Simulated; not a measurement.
# CeIn5, r2SCAN: a self-consistent calculation at fixed positions

Program: an electronic-structure code (development build), plane waves with its own PAW datasets. The cell is a crystal's, with a point defect. It was generated, and needn't be a real material.

## Input

Lengths are in Å, energies in eV and positions fractional. Keys for the starting density, mixing and convergence are left out.

```yaml
crystal:
  lattice:
    - [4.725455, -0.020469, -0.050427]
    - [-0.020469, 4.618916, 0.048062]
    - [-0.082638, 0.078764, 7.670073]
  atoms:
    - { symbol: Ce, position: [0.995727, 0.998389, 0.993837] }
    - { symbol: In, position: [0.026136, 0.476161, 0.31986] }
    - { symbol: In, position: [0.515827, 0.01564, 0.312126] }
    - { symbol: In, position: [0.012557, 0.506627, 0.686821] }
    - { symbol: In, position: [0.506476, 0.999511, 0.689541] }
    - { symbol: In, position: [0.50291, 0.506647, 0.997289] }
kpoints:
  mp_grid: { grid: [4, 4, 3], shift: [0.5, 0.0, 0.5] }
magnetization:
  spin_polarized: false
scf:
  occupations: { method: fermi_dirac }
  lower_state_search: standard
hamiltonian:
  pseudopotentials: { kind: paw }
  xc: r2scan
basis:
  ecutwfc: 500
```

## Result

- Free energy: -34650.3389 eV per cell, -5775.0565 eV per atom (its zero depends on the PAW datasets)
- Energy extrapolated to zero smearing: -34650.1975 eV per cell
- Valence electrons: 77
- k-points at the start of the run: 24
- Spin: not polarised

Electrons near each atom are the smooth valence density's integral over a sphere (radii in Å: Ce 1.40, In 1.40). The spheres may overlap, only waves up to 11 Å⁻¹ are summed, and the values aren't ionic charges.

| Atom | Electrons |
|---|---|
| Ce 1 | 9.31 |
| In 2 | 11.41 |
| In 3 | 11.41 |
| In 4 | 11.44 |
| In 5 | 11.43 |
| In 6 | 11.46 |

Long-wave Fourier components of the smooth valence density, as its integral over the cell times exp(-iG·r), in electrons:

| h k l | d, Å | Re | Im |
|---|---|---|---|
| 0 0 1 | 7.668 | 3.50 | 0.84 |
| 1 0 0 | 4.724 | -2.40 | -0.63 |
| 0 1 0 | 4.618 | -2.25 | -1.54 |
| 1 0 -1 | 4.061 | -3.00 | 0.52 |
| 0 1 1 | 3.992 | -4.67 | 1.17 |
| 1 0 1 | 3.985 | -3.45 | 1.09 |
| 0 1 -1 | 3.921 | 0.25 | 1.28 |
| 0 0 2 | 3.834 | -9.67 | 1.46 |
| 1 -1 0 | 3.317 | -19.0 | 3.50 |
| 1 1 0 | 3.289 | -19.1 | 2.71 |
| 1 -1 -1 | 3.077 | 22.6 | -0.80 |
| 1 1 -1 | 3.023 | 23.5 | -1.43 |
| 1 1 1 | 3.022 | 24.2 | -1.30 |
| 1 -1 1 | 3.011 | 25.2 | -1.14 |

This state isn't known to be the ground state.
